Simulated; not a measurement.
# Ge2Zn2Li4, r2SCAN: a self-consistent calculation at fixed positions

Program: an electronic-structure code (development build), plane waves with its own PAW datasets. The cell is a known structure type with other elements put in, at an estimated volume. It was generated, and needn't be a real material.

## Input

Lengths are in Å, energies in eV and positions fractional. Keys for the starting density, mixing and convergence are left out.

```yaml
crystal:
  lattice:
    - [4.204117, 3.393497, 0.0]
    - [4.204117, -3.393497, 0.0]
    - [0.0, 0.0, -5.031109]
  atoms:
    - { symbol: Ge, position: [0.76858, 0.23142, 0.75] }
    - { symbol: Ge, position: [0.23142, 0.76858, 0.25] }
    - { symbol: Zn, position: [0.5, 0.5, 0.0] }
    - { symbol: Zn, position: [0.5, 0.5, 0.5] }
    - { symbol: Li, position: [0.31534, 0.03424, 0.75] }
    - { symbol: Li, position: [0.68466, 0.96576, 0.25] }
    - { symbol: Li, position: [0.03424, 0.31534, 0.25] }
    - { symbol: Li, position: [0.96576, 0.68466, 0.75] }
kpoints:
  mp_grid: { grid: [4, 4, 4], shift: [0.0, 0.0, 0.0] }
magnetization:
  spin_polarized: false
scf:
  occupations: { method: fermi_dirac }
  lower_state_search: "off"
hamiltonian:
  pseudopotentials: { kind: paw }
  xc: r2scan
basis:
  ecutwfc: 500
```

## Result

- Free energy: -16079.2943 eV per cell, -2009.9118 eV per atom (its zero depends on the PAW datasets)
- Energy extrapolated to zero smearing: -16079.2742 eV per cell
- Valence electrons: 64
- k-points at the start of the run: 21
- Spin: not polarised

Electrons near each atom are the smooth valence density's integral over a sphere (radii in Å: Ge 1.40, Zn 1.40, Li 1.40). The spheres may overlap, only waves up to 11 Å⁻¹ are summed, and the values aren't ionic charges.

| Atom | Electrons |
|---|---|
| Ge 1 | 13.21 |
| Ge 2 | 13.21 |
| Zn 3 | 11.71 |
| Zn 4 | 11.71 |
| Li 5 | 2.48 |
| Li 6 | 2.48 |
| Li 7 | 2.48 |
| Li 8 | 2.48 |

Long-wave Fourier components of the smooth valence density, as the integral over the cell of the density times exp(-iG·r), in electrons:

| h k l | d, Å | Re | Im |
|---|---|---|---|
| 0 1 0 | 5.281 | -15.4 | 0.00 |
| 1 0 0 | 5.281 | -15.4 | 0.00 |
| 1 1 0 | 4.204 | 37.5 | 0.00 |
| 0 1 1 | 3.643 | 18.6 | 0.00 |
| 0 1 -1 | 3.643 | -18.6 | 0.00 |
| 1 0 1 | 3.643 | -18.6 | 0.00 |
| 1 0 -1 | 3.643 | 18.6 | 0.00 |
| 1 -1 0 | 3.393 | -3.96 | 0.00 |
| 1 -1 1 | 2.813 | 2.67 | 0.00 |
| 1 -1 -1 | 2.813 | -2.67 | 0.00 |
| 0 2 0 | 2.641 | -0.93 | 0.00 |
| 2 0 0 | 2.641 | -0.93 | 0.00 |
| 1 2 0 | 2.591 | -17.6 | 0.00 |
| 2 1 0 | 2.591 | -17.6 | 0.00 |

This state isn't known to be the ground state.
